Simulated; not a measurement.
# Mo4Rh12, r2SCAN: a self-consistent calculation at fixed positions

Program: an electronic-structure code (development build), plane waves with its own PAW datasets. The cell is a slab in vacuum. It was generated, and needn't be a real material.

## Input

Lengths are in Å, energies in eV and positions fractional. Keys for the starting density, mixing and convergence are left out.

```yaml
crystal:
  lattice:
    - [5.631987, 0.0, 0.0]
    - [-0.132345, -4.398754, 0.0]
    - [0.0, 0.0, 21.15878]
  atoms:
    - { symbol: Mo, position: [0.361232, 0.261987, 0.026144] }
    - { symbol: Mo, position: [0.875907, 0.257507, 0.245175] }
    - { symbol: Mo, position: [0.910369, 0.746265, 0.092321] }
    - { symbol: Mo, position: [0.391402, 0.779653, 0.318862] }
    - { symbol: Rh, position: [0.113201, 0.208429, 0.134129] }
    - { symbol: Rh, position: [0.610586, 0.191617, 0.36961] }
    - { symbol: Rh, position: [0.425887, 0.714684, 0.092979] }
    - { symbol: Rh, position: [0.906267, 0.683237, 0.333341] }
    - { symbol: Rh, position: [0.584241, 0.294115, 0.138049] }
    - { symbol: Rh, position: [0.130199, 0.193738, 0.36049] }
    - { symbol: Rh, position: [0.655162, 0.761037, 0.2047] }
    - { symbol: Rh, position: [0.128566, 0.724913, 0.43129] }
    - { symbol: Rh, position: [0.890367, 0.278896, 0.012513] }
    - { symbol: Rh, position: [0.390549, 0.174334, 0.245525] }
    - { symbol: Rh, position: [0.101845, 0.739395, 0.212655] }
    - { symbol: Rh, position: [0.637395, 0.696401, 0.430935] }
kpoints:
  mp_grid: { grid: [3, 4, 1], shift: [0.5, 0.5, 0.0] }
magnetization:
  spin_polarized: false
scf:
  occupations: { method: cold, width: 0.0777 }
  lower_state_search: "off"
hamiltonian:
  pseudopotentials: { kind: paw }
  xc: r2scan
basis:
  ecutwfc: 500
```

## Result

- Free energy: -96842.5039 eV per cell, -6052.6565 eV per atom (its zero depends on the PAW datasets)
- Energy extrapolated to zero smearing: -96842.5028 eV per cell
- Valence electrons: 260
- k-points at the start of the run: 6
- Spin: not polarised

Electrons near each atom are the smooth valence density's integral over a sphere (radii in Å: Mo 1.40, Rh 1.40). The spheres may overlap, only waves up to 11 Å⁻¹ are summed, and the values aren't ionic charges.

| Atom | Electrons |
|---|---|
| Mo 1 | 12.41 |
| Mo 2 | 12.61 |
| Mo 3 | 12.46 |
| Mo 4 | 12.79 |
| Rh 5 | 16.43 |
| Rh 6 | 16.34 |
| Rh 7 | 16.51 |
| Rh 8 | 16.48 |
| Rh 9 | 16.61 |
| Rh 10 | 16.36 |
| Rh 11 | 16.54 |
| Rh 12 | 16.15 |
| Rh 13 | 16.04 |
| Rh 14 | 16.57 |
| Rh 15 | 16.49 |
| Rh 16 | 16.16 |

Long-wave Fourier components of the smooth valence density, as the integral over the cell of the density times exp(-iG·r), in electrons:

| h k l | d, Å | Re | Im |
|---|---|---|---|
| 0 0 1 | 21.159 | 20.6 | -175 |
| 0 0 2 | 10.579 | -21.7 | -2.79 |
| 0 0 3 | 7.053 | 15.6 | -48.1 |
| 1 0 0 | 5.629 | 2.11 | 0.29 |
| 1 0 1 | 5.440 | -2.03 | 0.04 |
| 1 0 -1 | 5.440 | 0.42 | -2.05 |
| 0 0 4 | 5.290 | -24.3 | 3.43 |
| 1 0 2 | 4.970 | 0.11 | 9.06 |
| 1 0 -2 | 4.970 | 4.73 | -5.40 |
| 1 0 3 | 4.400 | 8.05 | 2.75 |
| 1 0 -3 | 4.400 | 9.82 | -4.70 |
| 0 1 0 | 4.399 | -1.49 | 1.75 |
| 0 1 1 | 4.307 | 1.86 | -36.2 |
| 0 1 -1 | 4.307 | -10.2 | -26.7 |

This state isn't known to be the ground state.
